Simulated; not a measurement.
# Bi10Cd5, RPBE: a self-consistent calculation at fixed positions

Program: an electronic-structure code (development build), plane waves with its own PAW datasets. The cell is a known structure type with other elements put in, at an estimated volume, with no exact symmetry. It was generated, and needn't be a real material.

## Input

Lengths are in Å, energies in eV and positions fractional. Keys for the starting density, mixing and convergence are left out.

```yaml
crystal:
  lattice:
    - [3.89972293, 0.13511415, -0.02407549]
    - [-1.83284922, 3.31092133, 0.04847863]
    - [-2.10491973, 1.39777001, 30.89714919]
  atoms:
    - { symbol: Bi, position: [0.333699, 0.623961, 0.05965] }
    - { symbol: Bi, position: [0.719158, 0.383792, 0.942939] }
    - { symbol: Cd, position: [0.987038, 0.981604, 0.003049] }
    - { symbol: Bi, position: [0.075273, 0.890399, 0.249491] }
    - { symbol: Bi, position: [0.909753, 0.057441, 0.751344] }
    - { symbol: Bi, position: [0.764936, 0.198694, 0.348356] }
    - { symbol: Bi, position: [0.24168, 0.783613, 0.652507] }
    - { symbol: Cd, position: [0.491379, 0.575248, 0.385341] }
    - { symbol: Cd, position: [0.496755, 0.455727, 0.601422] }
    - { symbol: Bi, position: [0.136083, 0.86982, 0.448292] }
    - { symbol: Bi, position: [0.972874, 0.164649, 0.552268] }
    - { symbol: Bi, position: [0.737798, 0.285143, 0.146731] }
    - { symbol: Bi, position: [0.276975, 0.659395, 0.847047] }
    - { symbol: Cd, position: [0.419267, 0.669768, 0.192764] }
    - { symbol: Cd, position: [0.607956, 0.373479, 0.799355] }
kpoints:
  mp_grid: { grid: [5, 5, 1], shift: [0.5, 0.5, 0.0] }
magnetization:
  spin_polarized: false
scf:
  occupations: { method: gaussian, width: 0.0166 }
  lower_state_search: "off"
hamiltonian:
  pseudopotentials: { kind: paw }
  xc: rpbe
basis:
  ecutwfc: 420
```

## Result

- Free energy: -165421.5370 eV per cell, -11028.1025 eV per atom (its zero depends on the PAW datasets)
- Energy extrapolated to zero smearing: -165421.5356 eV per cell
- Valence electrons: 250
- k-points at the start of the run: 13
- Spin: not polarised

Electrons near each atom are the smooth valence density's integral over a sphere (radii in Å: Bi 1.40, Cd 1.40). The spheres may overlap, only waves up to 11 Å⁻¹ are summed, and the values aren't ionic charges.

| Atom | Electrons |
|---|---|
| Bi 1 | 12.85 |
| Bi 2 | 12.81 |
| Cd 3 | 18.95 |
| Bi 4 | 12.84 |
| Bi 5 | 12.95 |
| Bi 6 | 13.17 |
| Bi 7 | 12.92 |
| Cd 8 | 19.34 |
| Cd 9 | 19.31 |
| Bi 10 | 12.76 |
| Bi 11 | 12.99 |
| Bi 12 | 13.00 |
| Bi 13 | 12.95 |
| Cd 14 | 19.20 |
| Cd 15 | 19.28 |

Long-wave Fourier components of the smooth valence density, as its integral over the cell times exp(-iG·r), in electrons:

| h k l | d, Å | Re | Im |
|---|---|---|---|
| 0 0 1 | 30.865 | 2.13 | -1.13 |
| 0 0 2 | 15.433 | -5.87 | -2.17 |
| 0 0 3 | 10.289 | 0.97 | -3.37 |
| 0 0 4 | 7.716 | -12.3 | -8.10 |
| 0 0 5 | 6.173 | 81.3 | 10.1 |
| 0 0 6 | 5.144 | 4.30 | -1.87 |
| 0 0 7 | 4.409 | -12.4 | -2.53 |
| 0 0 8 | 3.858 | 1.07 | 0.79 |
| 1 0 0 | 3.475 | -15.5 | -1.21 |
| 1 0 -1 | 3.468 | 11.6 | 6.30 |
| 1 0 1 | 3.438 | 3.42 | 11.0 |
| 0 0 9 | 3.429 | -5.98 | -13.3 |
| 1 0 -2 | 3.418 | 34.5 | -4.84 |
| 0 1 1 | 3.368 | 20.2 | -3.80 |

This state isn't known to be the ground state.
